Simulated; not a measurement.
# GeRbI3, HSE06: a self-consistent calculation at fixed positions

Program: an electronic-structure code (development build), plane waves with its own PAW datasets. The cell is strained, with displaced atoms. It was generated, and needn't be a real material.

## Input

Lengths are in Å, energies in eV and positions fractional. Keys for the starting density, mixing and convergence are left out.

```yaml
crystal:
  lattice:
    - [5.913655, -0.07224, -0.049173]
    - [-0.07224, 5.968941, 0.08982]
    - [-0.049173, 0.08982, 5.904212]
  atoms:
    - { symbol: Ge, position: [0.001897, 0.008639, 0.029081] }
    - { symbol: Rb, position: [0.518754, 0.481974, 0.501465] }
    - { symbol: I, position: [0.536427, 0.027588, 0.97981] }
    - { symbol: I, position: [0.984618, 0.436664, 0.925392] }
    - { symbol: I, position: [0.045474, 0.97733, 0.472791] }
kpoints:
  mp_grid: { grid: [2, 2, 2], shift: [0, 0, 0] }
magnetization:
  spin_polarized: false
scf:
  occupations: { method: fermi_dirac, width: 0.0583 }
hamiltonian:
  pseudopotentials: { kind: paw }
  xc: hse06
basis:
  ecutwfc: 420
```

## Result

The hybrid ran on the mesh above. Its free energy and density were then corrected to a 3×3×3 mesh, by adding the change that a PBE run showed between the two meshes.

- Free energy: -30122.1628 eV per cell, -6024.4326 eV per atom (its zero depends on the PAW datasets)
- Valence electrons: 74
- k-points at the start of the run: 8
- Spin: not polarised

Electrons near each atom are the smooth valence density's integral over a sphere (radii in Å: Ge 1.40, Rb 1.40, I 1.40). The spheres may overlap, only waves up to 11 Å⁻¹ are summed, and the values aren't ionic charges.

| Atom | Electrons |
|---|---|
| Ge 1 | 12.65 |
| Rb 2 | 7.42 |
| I 3 | 15.14 |
| I 4 | 15.16 |
| I 5 | 15.14 |

Long-wave Fourier components of the smooth valence density, as the integral over the cell of the density times exp(-iG·r), in electrons:

| h k l | d, Å | Re | Im |
|---|---|---|---|
| 0 1 0 | 5.966 | 20.9 | -7.59 |
| 1 0 0 | 5.912 | 19.7 | 1.27 |
| 0 0 1 | 5.902 | 18.4 | 3.84 |
| 0 1 1 | 4.260 | 8.94 | -16.4 |
| 1 -1 0 | 4.250 | 3.30 | -1.67 |
| 1 0 -1 | 4.211 | 5.13 | 6.72 |
| 1 1 0 | 4.150 | 6.44 | -3.59 |
| 1 0 1 | 4.143 | 1.95 | 6.65 |
| 0 1 -1 | 4.134 | 3.35 | -0.32 |
| 1 -1 -1 | 3.504 | -23.6 | 19.8 |
| 1 1 1 | 3.410 | -23.3 | -8.87 |
| 1 -1 1 | 3.396 | -27.6 | -0.10 |
| 1 1 -1 | 3.380 | -26.0 | 9.94 |
| 0 2 0 | 2.983 | 39.7 | 6.63 |

This state isn't known to be the ground state.
